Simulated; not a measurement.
# Sb4Pd2Cu2, r2SCAN: a self-consistent calculation at fixed positions

Program: an electronic-structure code (development build), plane waves with its own PAW datasets. The cell is a known structure type with other elements put in, at an estimated volume. It was generated, and needn't be a real material.

## Input

Lengths are in Å, energies in eV and positions fractional. Keys for the starting density, mixing and convergence are left out.

```yaml
crystal:
  lattice:
    - [4.18005079, 0.0, 0.0]
    - [0.0, 4.18005079, 0.0]
    - [0.0, 0.0, 9.13520038]
  atoms:
    - { symbol: Sb, position: [0.75, 0.25, 0.5] }
    - { symbol: Sb, position: [0.25, 0.75, 0.5] }
    - { symbol: Pd, position: [0.75, 0.25, 0.0] }
    - { symbol: Pd, position: [0.25, 0.75, 0.0] }
    - { symbol: Cu, position: [0.25, 0.25, 0.2546] }
    - { symbol: Cu, position: [0.75, 0.75, 0.7454] }
    - { symbol: Sb, position: [0.25, 0.25, 0.6545] }
    - { symbol: Sb, position: [0.75, 0.75, 0.3455] }
kpoints:
  mp_grid: { grid: [4, 4, 2], shift: [0.5, 0.5, 0.5] }
magnetization:
  spin_polarized: false
scf:
  occupations: { method: methfessel_paxton, width: 0.0132 }
  lower_state_search: "off"
hamiltonian:
  pseudopotentials: { kind: paw }
  xc: r2scan
basis:
  ecutwfc: 500
```

## Result

- Free energy: -53216.0809 eV per cell, -6652.0101 eV per atom (its zero depends on the PAW datasets)
- Energy extrapolated to zero smearing: -53216.0801 eV per cell
- Valence electrons: 134
- k-points at the start of the run: 3
- Spin: not polarised

Electrons near each atom are the smooth valence density's integral over a sphere (radii in Å: Sb 1.40, Pd 1.40, Cu 1.40). The spheres may overlap, only waves up to 11 Å⁻¹ are summed, and the values aren't ionic charges.

| Atom | Electrons |
|---|---|
| Sb 1 | 13.84 |
| Sb 2 | 13.84 |
| Pd 3 | 16.98 |
| Pd 4 | 16.98 |
| Cu 5 | 18.28 |
| Cu 6 | 18.28 |
| Sb 7 | 13.67 |
| Sb 8 | 13.67 |

Long-wave Fourier components of the smooth valence density, as its integral over the cell times exp(-iG·r), in electrons:

| h k l | d, Å | Re | Im |
|---|---|---|---|
| 0 0 1 | 9.135 | -10.4 | 0.00 |
| 0 0 2 | 4.568 | 10.9 | 0.00 |
| 0 1 1 | 3.801 | -14.6 | 0.00 |
| 0 1 -1 | 3.801 | 14.6 | 0.00 |
| 1 0 1 | 3.801 | -14.6 | 0.00 |
| 1 0 -1 | 3.801 | 14.6 | 0.00 |
| 0 1 2 | 3.084 | -15.1 | 0.00 |
| 0 1 -2 | 3.084 | 15.1 | 0.00 |
| 1 0 2 | 3.084 | -15.1 | 0.00 |
| 1 0 -2 | 3.084 | 15.1 | 0.00 |
| 0 0 3 | 3.045 | 25.6 | 0.00 |
| 1 1 0 | 2.956 | -5.99 | 0.00 |
| 1 -1 0 | 2.956 | 5.99 | 0.00 |
| 1 1 1 | 2.812 | 15.7 | 0.00 |

This state isn't known to be the ground state.
